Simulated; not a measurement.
# C3NH9, r2SCAN: a self-consistent calculation at fixed positions

Program: an electronic-structure code (development build), plane waves with its own PAW datasets. The system is an isolated atom, molecule or cluster in a periodic box.

## Input

Lengths are in Å, energies in eV and positions fractional. Keys for the starting density, mixing and convergence are left out.

```yaml
crystal:
  lattice:
    - [13.382073, 0.0, 0.0]
    - [0.0, 11.698281, 0.0]
    - [0.0, 0.0, 11.708426]
  atoms:
    - { symbol: C, position: [0.388911273, 0.536729301, 0.485219267] }
    - { symbol: "N", position: [0.474806375, 0.538949649, 0.391013655] }
    - { symbol: C, position: [0.547179269, 0.460865869, 0.44591352] }
    - { symbol: C, position: [0.601825748, 0.510345232, 0.547250044] }
    - { symbol: H, position: [0.333309596, 0.589937101, 0.441664038] }
    - { symbol: H, position: [0.416253976, 0.564409024, 0.550922398] }
    - { symbol: H, position: [0.362716107, 0.454945158, 0.485644508] }
    - { symbol: H, position: [0.50054837, 0.618715482, 0.403358892] }
    - { symbol: H, position: [0.518790231, 0.381284518, 0.456266232] }
    - { symbol: H, position: [0.606829342, 0.450279796, 0.380954136] }
    - { symbol: H, position: [0.549236154, 0.491229128, 0.619045864] }
    - { symbol: H, position: [0.599621566, 0.605302624, 0.542489609] }
    - { symbol: H, position: [0.666690404, 0.474434277, 0.562339881] }
kpoints:
  mp_grid: { grid: [1, 1, 1], shift: [0.0, 0.0, 0.0] }
magnetization:
  spin_polarized: false
scf:
  occupations: { method: cold, width: 0.1098 }
  lower_state_search: "off"
hamiltonian:
  pseudopotentials: { kind: paw }
  xc: r2scan
basis:
  ecutwfc: 500
```

## Result

- Free energy: -1283.1829 eV per cell, -98.7064 eV per atom (its zero depends on the PAW datasets)
- Energy extrapolated to zero smearing: -1283.1829 eV per cell
- Valence electrons: 26
- k-points at the start of the run: 1
- Spin: not polarised

Electrons near each atom are the smooth valence density's integral over a sphere (radii in Å: C 1.06, N 1.02, H 0.66). The spheres may overlap, only waves up to 11 Å⁻¹ are summed, and the values aren't ionic charges.

| Atom | Electrons |
|---|---|
| C 1 | 4.81 |
| N 2 | 5.35 |
| C 3 | 4.82 |
| C 4 | 4.75 |
| H 5 | 0.88 |
| H 6 | 1.15 |
| H 7 | 0.98 |
| H 8 | 1.01 |
| H 9 | 0.99 |
| H 10 | 0.88 |
| H 11 | 0.86 |
| H 12 | 0.85 |
| H 13 | 1.03 |

Long-wave Fourier components of the smooth valence density, as its integral over the cell times exp(-iG·r), in electrons:

| h k l | d, Å | Re | Im |
|---|---|---|---|
| 1 0 0 | 13.382 | -21.6 | 0.52 |
| 0 0 1 | 11.708 | -22.6 | -4.03 |
| 0 1 0 | 11.698 | -23.8 | 2.08 |
| 1 0 1 | 8.812 | 17.1 | 3.64 |
| 1 0 -1 | 8.812 | 20.1 | -4.24 |
| 1 1 0 | 8.807 | 21.1 | -2.17 |
| 1 -1 0 | 8.807 | 18.4 | 1.07 |
| 0 1 1 | 8.275 | 21.1 | 1.85 |
| 0 1 -1 | 8.275 | 20.3 | -5.32 |
| 1 1 1 | 7.038 | -17.2 | -2.43 |
| 1 1 -1 | 7.038 | -19.2 | 5.71 |
| 1 -1 1 | 7.038 | -14.1 | -3.94 |
| 1 -1 -1 | 7.038 | -17.6 | 2.03 |
| 2 0 0 | 6.691 | 11.5 | -1.24 |

This state isn't known to be the ground state.
